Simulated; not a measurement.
# Pt2In2As2S4, PBE: a self-consistent calculation at fixed positions

Program: an electronic-structure code (development build), plane waves with its own PAW datasets. The cell is a known structure type with other elements put in, then strained and with its atoms displaced. It was generated, and needn't be a real material.

## Input

Lengths are in Å, energies in eV and positions fractional. Keys for the starting density, mixing and convergence are left out.

```yaml
crystal:
  lattice:
    - [3.882315, 0.019088, 0.002866]
    - [1.900818, -8.126395, -0.033128]
    - [-0.004466, -0.025479, -6.070848]
  atoms:
    - { symbol: Pt, position: [0.244379, 0.630876, 0.699815] }
    - { symbol: Pt, position: [0.938835, 0.369586, 0.235888] }
    - { symbol: In, position: [0.524863, 0.076609, 0.748485] }
    - { symbol: In, position: [0.601482, 0.926165, 0.2413] }
    - { symbol: As, position: [0.352255, 0.515605, 0.173743] }
    - { symbol: As, position: [0.757993, 0.454638, 0.644267] }
    - { symbol: S, position: [0.436767, 0.147553, 0.345346] }
    - { symbol: S, position: [0.592168, 0.824345, 0.802284] }
    - { symbol: S, position: [0.187462, 0.764539, 0.354866] }
    - { symbol: S, position: [0.910906, 0.217166, 0.860192] }
kpoints:
  mp_grid: { grid: [5, 3, 3], shift: [0.5, 0.0, 0.0] }
magnetization:
  spin_polarized: false
scf:
  occupations: { method: gaussian, width: 0.0402 }
  lower_state_search: "off"
hamiltonian:
  pseudopotentials: { kind: paw }
  xc: pbe
basis:
  ecutwfc: 420
```

## Result

- Free energy: -49558.2026 eV per cell, -4955.8203 eV per atom (its zero depends on the PAW datasets)
- Energy extrapolated to zero smearing: -49558.1990 eV per cell
- Valence electrons: 116
- k-points at the start of the run: 23
- Spin: not polarised

Electrons near each atom are the smooth valence density's integral over a sphere (radii in Å: Pt 1.40, In 1.40, As 1.40, S 1.32). The spheres may overlap, only waves up to 11 Å⁻¹ are summed, and the values aren't ionic charges.

| Atom | Electrons |
|---|---|
| Pt 1 | 17.22 |
| Pt 2 | 17.25 |
| In 3 | 12.08 |
| In 4 | 12.14 |
| As 5 | 14.40 |
| As 6 | 14.36 |
| S 7 | 5.98 |
| S 8 | 5.66 |
| S 9 | 5.60 |
| S 10 | 5.61 |

Long-wave Fourier components of the smooth valence density, as its integral over the cell times exp(-iG·r), in electrons:

| h k l | d, Å | Re | Im |
|---|---|---|---|
| 0 1 0 | 8.135 | -22.0 | -2.13 |
| 0 0 1 | 6.071 | -6.11 | -1.53 |
| 0 1 1 | 4.885 | -3.98 | -1.21 |
| 0 1 -1 | 4.846 | 11.5 | -5.33 |
| 0 2 0 | 4.068 | 20.0 | 2.43 |
| 1 0 0 | 3.785 | -11.7 | 0.06 |
| 1 1 0 | 3.768 | -1.48 | -0.26 |
| 0 2 1 | 3.393 | 26.4 | -1.25 |
| 0 2 -1 | 3.366 | -27.0 | 5.29 |
| 1 0 -1 | 3.216 | 1.59 | 2.59 |
| 1 0 1 | 3.207 | -3.57 | -7.15 |
| 1 1 1 | 3.202 | -3.42 | 11.3 |
| 1 1 -1 | 3.200 | 0.80 | -4.83 |
| 1 -1 0 | 3.172 | -32.1 | 17.3 |

This state isn't known to be the ground state.
